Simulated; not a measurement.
# Sn2Ti2Co4, PBE: a self-consistent calculation at fixed positions

Program: an electronic-structure code (development build), plane waves with its own PAW datasets. The cell is strained, with displaced atoms. It was generated, and needn't be a real material.

## Input

Lengths are in Å, energies in eV and positions fractional. Keys for the starting density, mixing and convergence are left out.

```yaml
crystal:
  lattice:
    - [-2.952876, -0.108256, 2.949773]
    - [2.93263, -0.025742, 2.929528]
    - [0.082514, 5.989163, -0.133999]
  atoms:
    - { symbol: Sn, position: [0.926096, 0.04247, 0.995341] }
    - { symbol: Sn, position: [0.485979, 0.533411, 0.508489] }
    - { symbol: Ti, position: [0.984915, 0.998935, 0.537281] }
    - { symbol: Ti, position: [0.559343, 0.554412, 0.006015] }
    - { symbol: Co, position: [0.941139, 0.518275, 0.268818] }
    - { symbol: Co, position: [0.443034, 0.963993, 0.775467] }
    - { symbol: Co, position: [0.976151, 0.507988, 0.731941] }
    - { symbol: Co, position: [0.498807, 0.013267, 0.315861] }
kpoints:
  mp_grid: { grid: [4, 4, 3], shift: [0.5, 0.5, 0.5] }
magnetization:
  spin_polarized: false
scf:
  occupations: { method: fermi_dirac, width: 0.0811 }
  lower_state_search: "off"
hamiltonian:
  pseudopotentials: { kind: paw }
  xc: pbe
basis:
  ecutwfc: 420
```

## Result

- Free energy: -37551.6922 eV per cell, -4693.9615 eV per atom (its zero depends on the PAW datasets)
- Energy extrapolated to zero smearing: -37551.6009 eV per cell
- Valence electrons: 120
- k-points at the start of the run: 24
- Spin: not polarised

Electrons near each atom are the smooth valence density's integral over a sphere (radii in Å: Sn 1.40, Ti 1.40, Co 1.39). The spheres may overlap, only waves up to 11 Å⁻¹ are summed, and the values aren't ionic charges.

| Atom | Electrons |
|---|---|
| Sn 1 | 12.82 |
| Sn 2 | 13.01 |
| Ti 3 | 11.54 |
| Ti 4 | 11.50 |
| Co 5 | 17.16 |
| Co 6 | 17.36 |
| Co 7 | 17.29 |
| Co 8 | 17.13 |

Long-wave Fourier components of the smooth valence density, as the integral over the cell of the density times exp(-iG·r), in electrons:

| h k l | d, Å | Re | Im |
|---|---|---|---|
| 0 0 1 | 5.983 | -7.16 | 4.15 |
| 1 0 0 | 4.170 | -0.69 | 10.1 |
| 0 1 0 | 4.145 | 0.10 | 6.99 |
| 1 0 -1 | 3.507 | -5.09 | 3.09 |
| 0 1 -1 | 3.427 | 5.06 | -3.48 |
| 0 1 1 | 3.388 | -1.18 | 1.59 |
| 1 0 1 | 3.341 | 9.41 | 7.98 |
| 0 0 2 | 2.991 | -15.1 | 9.19 |
| 1 -1 0 | 2.942 | -20.3 | -3.00 |
| 1 1 0 | 2.937 | -19.1 | -13.9 |
| 1 1 -1 | 2.685 | -0.85 | -6.35 |
| 1 -1 -1 | 2.669 | 7.09 | 3.20 |
| 1 -1 1 | 2.612 | 1.05 | 2.86 |
| 1 1 1 | 2.591 | 9.38 | -0.95 |

This state isn't known to be the ground state. Spin polarisation was switched off, and a magnetic state may lie much lower.
